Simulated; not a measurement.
# KYbSe2, r2SCAN: a self-consistent calculation at fixed positions

Program: an electronic-structure code (development build), plane waves with its own PAW datasets. The cell is a known structure type with other elements put in, at an estimated volume. It was generated, and needn't be a real material.

## Input

Lengths are in Å, energies in eV and positions fractional. Keys for the starting density, mixing and convergence are left out.

```yaml
crystal:
  lattice:
    - [2.071305, 3.587603, 0.0]
    - [-2.071305, 3.587603, 0.0]
    - [0.0, -2.391735, 7.340673]
  atoms:
    - { symbol: K, position: [0.0, 0.0, 0.0] }
    - { symbol: Yb, position: [0.5, 0.5, 0.5] }
    - { symbol: Se, position: [0.2352, 0.2352, 0.7056] }
    - { symbol: Se, position: [0.7648, 0.7648, 0.2944] }
kpoints:
  mp_grid: { grid: [5, 5, 3], shift: [0.0, 0.0, 0.5] }
magnetization:
  spin_polarized: false
scf:
  occupations: { method: fermi_dirac }
  lower_state_search: standard
hamiltonian:
  pseudopotentials: { kind: paw }
  xc: r2scan
basis:
  ecutwfc: 500
```

## Result

- Free energy: -26311.7130 eV per cell, -6577.9282 eV per atom (its zero depends on the PAW datasets)
- Energy extrapolated to zero smearing: -26311.6209 eV per cell
- Valence electrons: 65
- k-points at the start of the run: 24
- Spin: not polarised

Electrons near each atom are the smooth valence density's integral over a sphere (radii in Å: K 1.40, Yb 1.40, Se 1.40). The spheres may overlap, only waves up to 11 Å⁻¹ are summed, and the values aren't ionic charges.

| Atom | Electrons |
|---|---|
| K 1 | 7.91 |
| Yb 2 | 21.98 |
| Se 3 | 15.15 |
| Se 4 | 15.15 |

Long-wave Fourier components of the smooth valence density, as its integral over the cell times exp(-iG·r), in electrons:

| h k l | d, Å | Re | Im |
|---|---|---|---|
| 0 0 1 | 7.341 | -22.4 | 0.00 |
| 0 0 2 | 3.670 | 3.14 | 0.00 |
| 0 1 0 | 3.541 | -9.81 | 0.00 |
| 1 1 -1 | 3.541 | -9.81 | 0.00 |
| 1 0 0 | 3.541 | -9.81 | 0.00 |
| 0 1 -1 | 3.411 | -0.14 | 0.00 |
| 1 0 -1 | 3.411 | -0.14 | 0.00 |
| 1 1 0 | 3.411 | -0.14 | 0.00 |
| 0 1 1 | 3.006 | 41.9 | 0.00 |
| 1 0 1 | 3.006 | 41.9 | 0.00 |
| 1 1 -2 | 3.006 | 41.9 | 0.00 |
| 0 1 -2 | 2.782 | -1.62 | 0.00 |
| 1 0 -2 | 2.782 | -1.62 | 0.00 |
| 1 1 1 | 2.782 | -1.62 | 0.00 |

This state isn't known to be the ground state.
